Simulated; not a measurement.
# Ba2Te8Al4, r2SCAN: a self-consistent calculation at fixed positions

Program: an electronic-structure code (development build), plane waves with its own PAW datasets. The cell is a slab in vacuum. It was generated, and needn't be a real material.

## Input

Lengths are in Å, energies in eV and positions fractional. Keys for the starting density, mixing and convergence are left out.

```yaml
crystal:
  lattice:
    - [8.593229, 0.0, 0.0]
    - [-0.073304, -8.598053, 0.0]
    - [0.0, 0.0, 23.01451339]
  atoms:
    - { symbol: Ba, position: [0.265222, 0.283706, 0.3927344] }
    - { symbol: Ba, position: [0.739813, 0.720935, 0.39499616] }
    - { symbol: Te, position: [0.099305, 0.907256, 0.61222513] }
    - { symbol: Te, position: [0.920871, 0.427155, 0.60941059] }
    - { symbol: Te, position: [0.40045, 0.612302, 0.60380683] }
    - { symbol: Te, position: [0.603757, 0.092407, 0.60094167] }
    - { symbol: Te, position: [0.418352, 0.928307, 0.46619165] }
    - { symbol: Te, position: [0.608875, 0.396455, 0.47387182] }
    - { symbol: Te, position: [0.089943, 0.573625, 0.46568296] }
    - { symbol: Te, position: [0.905641, 0.097993, 0.45420598] }
    - { symbol: Al, position: [0.223184, 0.751928, 0.3900799] }
    - { symbol: Al, position: [0.778431, 0.235867, 0.38777487] }
    - { symbol: Al, position: [0.262709, 0.744742, 0.53395206] }
    - { symbol: Al, position: [0.752326, 0.259739, 0.53152373] }
kpoints:
  mp_grid: { grid: [2, 2, 1], shift: [0.0, 0.5, 0.0] }
magnetization:
  spin_polarized: false
scf:
  occupations: { method: fermi_dirac }
hamiltonian:
  pseudopotentials: { kind: paw }
  xc: r2scan
basis:
  ecutwfc: 500
efield:
  axis: 3
  dipole_correction: true
```

## Result

- Free energy: -70048.7686 eV per cell, -5003.4835 eV per atom (its zero depends on the PAW datasets)
- Energy extrapolated to zero smearing: -70048.6210 eV per cell
- Valence electrons: 160
- k-points at the start of the run: 2
- Spin: not polarised

Electrons near each atom are the smooth valence density's integral over a sphere (radii in Å: Ba 1.40, Te 1.40, Al 1.40). The spheres may overlap, only waves up to 11 Å⁻¹ are summed, and the values aren't ionic charges.

| Atom | Electrons |
|---|---|
| Ba 1 | 7.28 |
| Ba 2 | 7.27 |
| Te 3 | 13.92 |
| Te 4 | 13.92 |
| Te 5 | 14.10 |
| Te 6 | 14.01 |
| Te 7 | 14.15 |
| Te 8 | 14.40 |
| Te 9 | 14.24 |
| Te 10 | 14.38 |
| Al 11 | 1.81 |
| Al 12 | 2.16 |
| Al 13 | 2.33 |
| Al 14 | 2.57 |

Long-wave Fourier components of the smooth valence density, as its integral over the cell times exp(-iG·r), in electrons:

| h k l | d, Å | Re | Im |
|---|---|---|---|
| 0 0 1 | 23.015 | -137 | 11.2 |
| 0 0 2 | 11.507 | 79.4 | -13.1 |
| 0 1 0 | 8.598 | -2.65 | -1.38 |
| 1 0 0 | 8.593 | 1.05 | 1.23 |
| 0 1 1 | 8.054 | -1.04 | 2.31 |
| 0 1 -1 | 8.054 | 5.69 | 1.57 |
| 1 0 1 | 8.050 | 2.01 | -1.21 |
| 1 0 -1 | 8.050 | -1.36 | -2.01 |
| 0 0 3 | 7.671 | -15.8 | 1.13 |
| 0 1 2 | 6.888 | 3.51 | -3.34 |
| 0 1 -2 | 6.888 | -6.78 | -3.16 |
| 1 0 2 | 6.885 | -5.96 | 3.13 |
| 1 0 -2 | 6.885 | -0.90 | 1.74 |
| 1 -1 0 | 6.104 | -32.8 | 1.18 |

This state isn't known to be the ground state.
